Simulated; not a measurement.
# Sr2Ti4, r2SCAN +U with spin-orbit coupling: a self-consistent calculation at fixed positions

Program: an electronic-structure code (development build), plane waves with its own PAW datasets. The cell is a known structure type with other elements put in, at an estimated volume. It was generated, and needn't be a real material.

## Input

Lengths are in Å, energies in eV and positions fractional. Keys for the starting density, mixing and convergence are left out.

```yaml
crystal:
  lattice:
    - [-2.44176, 3.982741, 3.995514]
    - [4.88352, 0.0, 0.0]
    - [2.44176, 3.982741, -3.995514]
  atoms:
    - { symbol: Sr, position: [0.302, 0.052, 0.198] }
    - { symbol: Sr, position: [0.698, 0.948, 0.802] }
    - { symbol: Ti, position: [0.274, 0.335, 0.604], spin: 1, spin_axis: [0.39721, 0.64789, -0.64997] }
    - { symbol: Ti, position: [0.896, 0.335, 0.226], spin: -1, spin_axis: [0.39721, 0.64789, -0.64997] }
    - { symbol: Ti, position: [0.726, 0.665, 0.396], spin: 1, spin_axis: [0.39721, 0.64789, -0.64997] }
    - { symbol: Ti, position: [0.104, 0.665, 0.774], spin: -1, spin_axis: [0.39721, 0.64789, -0.64997] }
kpoints:
  mp_grid: { grid: [3, 4, 3], shift: [0.5, 0.0, 0.5] }
magnetization:
  noncollinear: true
  spin_orbit: true
scf:
  occupations: { method: fermi_dirac }
hamiltonian:
  pseudopotentials: { kind: paw_fr }
  xc: r2scan
  hubbard:
    projectors: all-electron-ortho-atomic
    sites: [{ species: Ti, l: d, u: 5.13, j: 0.93 }]
basis:
  ecutwfc: 500
```

## Result

- Free energy: -17103.9841 eV per cell, -2850.6640 eV per atom (its zero depends on the PAW datasets)
- Energy extrapolated to zero smearing: -17103.9341 eV per cell
- Valence electrons: 68
- k-points at the start of the run: 36 (the crystal's symmetry wasn't imposed)
- Spin: spinor wavefunctions
- Total spin moment of the cell: about (0.0, 0.0, 0.0) μB

Electrons near each atom are the smooth valence density's integral over a sphere (radii in Å: Sr 1.40, Ti 1.40). The spheres may overlap, only waves up to 11 Å⁻¹ are summed, and the values aren't ionic charges. The spin moments are the program's own, under a smooth weight round each atom that overlaps its neighbours', so an atom can show some of a neighbour's spin and they needn't add up to the total.

| Atom | Electrons | Spin moment (x, y, z), μB |
|---|---|---|
| Sr 1 | 8.12 | 0.00, 0.00, 0.00 |
| Sr 2 | 8.12 | 0.00, -0.01, 0.01 |
| Ti 3 | 10.86 | 0.73, 1.19, -1.19 |
| Ti 4 | 10.86 | -0.73, -1.19, 1.19 |
| Ti 5 | 10.86 | 0.73, 1.19, -1.19 |
| Ti 6 | 10.85 | -0.73, -1.19, 1.19 |

Eigenvalues of the Hubbard occupation matrices (spin and orbital together):

- Ti 3 3d: 0.02 0.02 0.02 0.03 0.05 0.05 0.06 0.87 0.91 0.91
- Ti 4 3d: 0.01 0.02 0.02 0.04 0.04 0.06 0.08 0.87 0.91 0.92
- Ti 5 3d: 0.01 0.02 0.02 0.04 0.04 0.06 0.08 0.87 0.91 0.92
- Ti 6 3d: 0.02 0.02 0.02 0.03 0.05 0.05 0.06 0.87 0.91 0.92

Long-wave Fourier components of the smooth valence density, as its integral over the cell times exp(-iG·r), in electrons:

| h k l | d, Å | Re | Im |
|---|---|---|---|
| 0 0 1 | 5.641 | -8.27 | 0.00 |
| 1 0 0 | 5.641 | 8.26 | 0.01 |
| 0 1 0 | 4.167 | -6.37 | 0.00 |
| 1 -1 -1 | 4.167 | -6.38 | 0.01 |
| 1 0 -1 | 3.995 | -7.39 | 0.00 |
| 1 0 1 | 3.983 | 13.3 | 0.01 |
| 0 1 -1 | 2.883 | 14.6 | -0.03 |
| 1 1 0 | 2.883 | -14.6 | -0.06 |
| 1 -1 -2 | 2.883 | 14.6 | -0.07 |
| 2 -1 -1 | 2.883 | -14.6 | -0.04 |
| 0 1 2 | 2.879 | -18.7 | 0.04 |
| 1 1 1 | 2.879 | -18.7 | 0.04 |
| 1 -1 1 | 2.879 | -18.7 | -0.03 |
| 2 -1 0 | 2.879 | -18.7 | -0.03 |

This state isn't known to be the ground state.
